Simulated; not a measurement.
# B2La5N6, PBE: a self-consistent calculation at fixed positions

Program: an electronic-structure code (development build), plane waves with its own PAW datasets. The cell is disordered. It was generated, and needn't be a real material.

## Input

Lengths are in Å, energies in eV and positions fractional. Keys for the starting density, mixing and convergence are left out.

```yaml
crystal:
  lattice:
    - [7.096011, 0.522382, 0.604857]
    - [0.926803, 5.922676, -0.657886]
    - [-0.626666, 1.233305, 4.948589]
  atoms:
    - { symbol: B, position: [0.188107, 0.768907, 0.720154] }
    - { symbol: B, position: [0.883083, 0.229505, 0.258389] }
    - { symbol: La, position: [0.461661, 0.469638, 0.084005] }
    - { symbol: La, position: [0.70918, 0.595328, 0.56529] }
    - { symbol: La, position: [0.578223, 0.11887, 0.64507] }
    - { symbol: La, position: [0.111363, 0.210249, 0.66131] }
    - { symbol: "N", position: [0.373421, 0.874595, 0.869733] }
    - { symbol: "N", position: [0.995618, 0.767848, 0.494846] }
    - { symbol: "N", position: [0.233818, 0.682028, 0.383742] }
    - { symbol: "N", position: [0.231978, 0.112758, 0.215831] }
    - { symbol: La, position: [0.991566, 0.596085, 0.073009] }
    - { symbol: "N", position: [0.374337, 0.838618, 0.520242] }
    - { symbol: "N", position: [0.069196, 0.98066, 0.084254] }
kpoints:
  mp_grid: { grid: [3, 3, 4], shift: [0.5, 0.0, 0.0] }
magnetization:
  spin_polarized: false
scf:
  occupations: { method: fermi_dirac }
  lower_state_search: "off"
hamiltonian:
  pseudopotentials: { kind: paw }
  xc: pbe
basis:
  ecutwfc: 420
```

## Result

- Free energy: -33854.2767 eV per cell, -2604.1751 eV per atom (its zero depends on the PAW datasets)
- Energy extrapolated to zero smearing: -33854.1171 eV per cell
- Valence electrons: 91
- k-points at the start of the run: 19
- Spin: not polarised

Electrons near each atom are the smooth valence density's integral over a sphere (radii in Å: B 1.15, La 1.40, N 1.02). The spheres may overlap, only waves up to 11 Å⁻¹ are summed, and the values aren't ionic charges.

| Atom | Electrons |
|---|---|
| B 1 | 3.00 |
| B 2 | 2.41 |
| La 3 | 8.41 |
| La 4 | 8.53 |
| La 5 | 8.42 |
| La 6 | 8.46 |
| N 7 | 4.70 |
| N 8 | 4.68 |
| N 9 | 4.70 |
| N 10 | 4.54 |
| La 11 | 8.49 |
| N 12 | 4.76 |
| N 13 | 4.60 |

Long-wave Fourier components of the smooth valence density, as its integral over the cell times exp(-iG·r), in electrons:

| h k l | d, Å | Re | Im |
|---|---|---|---|
| 1 0 0 | 6.965 | 3.25 | -12.9 |
| 0 1 0 | 5.847 | -0.82 | 7.36 |
| 0 0 1 | 5.100 | -6.88 | 2.21 |
| 1 1 0 | 5.058 | 3.04 | -7.65 |
| 1 0 -1 | 4.212 | 5.97 | 1.81 |
| 0 1 1 | 4.093 | -2.15 | 2.78 |
| 1 -1 0 | 4.061 | -2.64 | -11.4 |
| 1 0 1 | 4.025 | -1.58 | -11.0 |
| 1 1 1 | 3.722 | 6.86 | -3.31 |
| 0 1 -1 | 3.634 | -4.46 | -9.35 |
| 2 0 0 | 3.483 | 6.48 | -4.95 |
| 1 1 -1 | 3.474 | -0.96 | 8.06 |
| 1 -1 -1 | 3.364 | 6.57 | 4.37 |
| 2 1 0 | 3.330 | -9.47 | -4.21 |

This state isn't known to be the ground state.
